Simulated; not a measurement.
# Ca3B2Nd, PBE: a self-consistent calculation at fixed positions

Program: an electronic-structure code (development build), plane waves with its own PAW datasets. The cell is a known structure type with other elements put in, then strained and with its atoms displaced. It was generated, and needn't be a real material.

## Input

Lengths are in Å, energies in eV and positions fractional. Keys for the starting density, mixing and convergence are left out.

```yaml
crystal:
  lattice:
    - [6.270631, 0.001542, -0.030915]
    - [-3.13398, 5.432194, 0.018533]
    - [-0.017169, 0.001972, 3.483656]
  atoms:
    - { symbol: Ca, position: [0.505564, 0.999914, 0.501008] }
    - { symbol: Ca, position: [0.506106, 0.510964, 0.505212] }
    - { symbol: Ca, position: [0.007223, 0.504263, 0.500564] }
    - { symbol: B, position: [0.329097, 0.665737, 0.006869] }
    - { symbol: B, position: [0.664383, 0.326778, 0.993954] }
    - { symbol: Nd, position: [0.00169, 0.002307, 0.99884] }
kpoints:
  mp_grid: { grid: [4, 4, 5], shift: [0.5, 0.5, 0.0] }
magnetization:
  spin_polarized: false
scf:
  occupations: { method: fermi_dirac }
  lower_state_search: "off"
hamiltonian:
  pseudopotentials: { kind: paw }
  xc: pbe
basis:
  ecutwfc: 420
```

## Result

- Free energy: -13086.8088 eV per cell, -2181.1348 eV per atom (its zero depends on the PAW datasets)
- Energy extrapolated to zero smearing: -13086.4034 eV per cell
- Valence electrons: 50
- k-points at the start of the run: 40
- Spin: not polarised

Electrons near each atom are the smooth valence density's integral over a sphere (radii in Å: Ca 1.40, B 1.15, Nd 1.40). The spheres may overlap, only waves up to 11 Å⁻¹ are summed, and the values aren't ionic charges.

| Atom | Electrons |
|---|---|
| Ca 1 | 8.82 |
| Ca 2 | 8.79 |
| Ca 3 | 8.81 |
| B 4 | 2.59 |
| B 5 | 2.54 |
| Nd 6 | 11.57 |

Long-wave Fourier components of the smooth valence density, as its integral over the cell times exp(-iG·r), in electrons:

| h k l | d, Å | Re | Im |
|---|---|---|---|
| 0 1 0 | 5.433 | 0.23 | 0.57 |
| 1 0 0 | 5.432 | 0.15 | 0.05 |
| 1 -1 0 | 5.430 | 0.02 | 0.75 |
| 0 0 1 | 3.483 | -7.67 | 0.32 |
| 1 1 0 | 3.137 | 4.12 | -0.03 |
| 1 -2 0 | 3.136 | 4.17 | -0.28 |
| 2 -1 0 | 3.135 | 4.13 | 0.02 |
| 1 -1 -1 | 2.944 | 10.4 | -0.60 |
| 1 0 -1 | 2.943 | 10.7 | -0.12 |
| 0 1 1 | 2.934 | 10.6 | -0.77 |
| 0 1 -1 | 2.931 | 10.4 | -0.54 |
| 1 0 1 | 2.922 | 10.4 | -0.42 |
| 1 -1 1 | 2.920 | 10.5 | -0.26 |
| 0 2 0 | 2.716 | 20.0 | -1.22 |

This state isn't known to be the ground state.
